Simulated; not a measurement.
# Zr2V4, r2SCAN: a self-consistent calculation at fixed positions

Program: an electronic-structure code (development build), plane waves with its own PAW datasets. The cell is a known structure type with other elements put in, at an estimated volume. It was generated, and needn't be a real material.

## Input

Lengths are in Å, energies in eV and positions fractional. Keys for the starting density, mixing and convergence are left out.

```yaml
crystal:
  lattice:
    - [0.0, 3.640054, 3.640054]
    - [3.640054, 0.0, 3.640054]
    - [3.640054, 3.640054, 0.0]
  atoms:
    - { symbol: Zr, position: [0.0, 0.0, 0.0] }
    - { symbol: Zr, position: [0.25, 0.25, 0.25] }
    - { symbol: V, position: [0.625, 0.625, 0.625] }
    - { symbol: V, position: [0.125, 0.625, 0.625] }
    - { symbol: V, position: [0.625, 0.625, 0.125] }
    - { symbol: V, position: [0.625, 0.125, 0.625] }
kpoints:
  mp_grid: { grid: [4, 4, 4], shift: [0.0, 0.0, 0.0] }
magnetization:
  spin_polarized: false
scf:
  occupations: { method: gaussian, width: 0.1022 }
  lower_state_search: "off"
hamiltonian:
  pseudopotentials: { kind: paw }
  xc: r2scan
basis:
  ecutwfc: 500
```

## Result

- Free energy: -20057.8347 eV per cell, -3342.9725 eV per atom (its zero depends on the PAW datasets)
- Energy extrapolated to zero smearing: -20057.8047 eV per cell
- Valence electrons: 76
- k-points at the start of the run: 8
- Spin: not polarised

Electrons near each atom are the smooth valence density's integral over a sphere (radii in Å: Zr 1.40, V 1.40). The spheres may overlap, only waves up to 11 Å⁻¹ are summed, and the values aren't ionic charges.

| Atom | Electrons |
|---|---|
| Zr 1 | 10.15 |
| Zr 2 | 10.15 |
| V 3 | 12.50 |
| V 4 | 12.50 |
| V 5 | 12.50 |
| V 6 | 12.50 |

Long-wave Fourier components of the smooth valence density, as its integral over the cell times exp(-iG·r), in electrons:

| h k l | d, Å | Re | Im |
|---|---|---|---|
| 1 1 1 | 4.203 | -6.28 | -6.28 |
| 0 0 1 | 4.203 | -6.28 | 6.28 |
| 0 1 0 | 4.203 | -6.28 | 6.28 |
| 1 0 0 | 4.203 | -6.28 | 6.28 |
| 1 1 2 | 2.574 | 9.71 | 0.00 |
| 1 2 1 | 2.574 | 9.71 | 0.00 |
| 1 -1 0 | 2.574 | 9.71 | 0.00 |
| 2 1 1 | 2.574 | 9.71 | 0.00 |
| 0 1 -1 | 2.574 | 9.71 | 0.00 |
| 1 0 -1 | 2.574 | 9.71 | 0.00 |
| 0 1 2 | 2.195 | 12.6 | 12.6 |
| 0 2 1 | 2.195 | 12.6 | 12.6 |
| 1 0 2 | 2.195 | 12.6 | 12.6 |
| 1 2 2 | 2.195 | 12.6 | -12.6 |

This state isn't known to be the ground state.
